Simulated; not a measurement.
# Ga4Br4Te4, a composed functional: a self-consistent calculation at fixed positions

Program: an electronic-structure code (development build), plane waves with its own PAW datasets. The cell is a known structure type with other elements put in, then strained and with its atoms displaced. It was generated, and needn't be a real material.

## Input

Lengths are in Å, energies in eV and positions fractional. Keys for the starting density, mixing and convergence are left out.

```yaml
crystal:
  lattice:
    - [6.113547, 0.116001, -0.006378]
    - [0.286751, 14.892153, -0.35195]
    - [-0.004449, -0.099313, 4.227435]
  atoms:
    - { symbol: Ga, position: [0.008074, 0.323517, 0.01975] }
    - { symbol: Ga, position: [0.989282, 0.681491, 0.982974] }
    - { symbol: Ga, position: [0.541738, 0.183778, 0.542613] }
    - { symbol: Ga, position: [0.471687, 0.807295, 0.585013] }
    - { symbol: Br, position: [0.257524, 0.429427, 0.977725] }
    - { symbol: Br, position: [0.719149, 0.569837, 0.068111] }
    - { symbol: Br, position: [0.803311, 0.069884, 0.519496] }
    - { symbol: Br, position: [0.208103, 0.944234, 0.52773] }
    - { symbol: Te, position: [0.296314, 0.168901, 0.998542] }
    - { symbol: Te, position: [0.786887, 0.851518, 0.955143] }
    - { symbol: Te, position: [0.721203, 0.345487, 0.567709] }
    - { symbol: Te, position: [0.258818, 0.67707, 0.484577] }
kpoints:
  mp_grid: { grid: [3, 2, 4], shift: [0.0, 0.5, 0.5] }
magnetization:
  spin_polarized: false
scf:
  occupations: { method: fermi_dirac, width: 0.05 }
  lower_state_search: "off"
hamiltonian:
  pseudopotentials: { kind: paw }
  xc: { exchange: b88, correlation: lyp }
basis:
  ecutwfc: 420
```

## Result

- Free energy: -54344.7180 eV per cell, -4528.7265 eV per atom (its zero depends on the PAW datasets)
- Energy extrapolated to zero smearing: -54344.7180 eV per cell
- Valence electrons: 144
- k-points at the start of the run: 12
- Spin: not polarised

Electrons near each atom are the smooth valence density's integral over a sphere (radii in Å: Ga 1.40, Br 1.40, Te 1.40). The spheres may overlap, only waves up to 11 Å⁻¹ are summed, and the values aren't ionic charges.

| Atom | Electrons |
|---|---|
| Ga 1 | 12.04 |
| Ga 2 | 11.93 |
| Ga 3 | 12.19 |
| Ga 4 | 12.01 |
| Br 5 | 6.15 |
| Br 6 | 6.04 |
| Br 7 | 6.11 |
| Br 8 | 6.04 |
| Te 9 | 14.15 |
| Te 10 | 14.05 |
| Te 11 | 14.12 |
| Te 12 | 14.24 |

Long-wave Fourier components of the smooth valence density, as its integral over the cell times exp(-iG·r), in electrons:

| h k l | d, Å | Re | Im |
|---|---|---|---|
| 0 1 0 | 14.872 | 0.12 | -0.14 |
| 0 2 0 | 7.436 | -41.4 | 2.35 |
| 1 0 0 | 6.110 | -1.52 | 0.95 |
| 1 1 0 | 5.729 | -8.49 | 6.43 |
| 1 -1 0 | 5.577 | -16.3 | -6.09 |
| 0 3 0 | 4.957 | 2.69 | -3.76 |
| 1 2 0 | 4.812 | -19.8 | 10.1 |
| 1 -2 0 | 4.635 | 29.6 | -1.07 |
| 0 0 1 | 4.224 | 1.94 | 15.2 |
| 0 1 -1 | 4.114 | -6.82 | -6.85 |
| 0 1 1 | 4.014 | -8.82 | 3.33 |
| 1 3 0 | 3.924 | 32.1 | -0.78 |
| 1 -3 0 | 3.780 | 41.5 | -2.47 |
| 0 2 -1 | 3.749 | 10.6 | 10.1 |

This state isn't known to be the ground state.
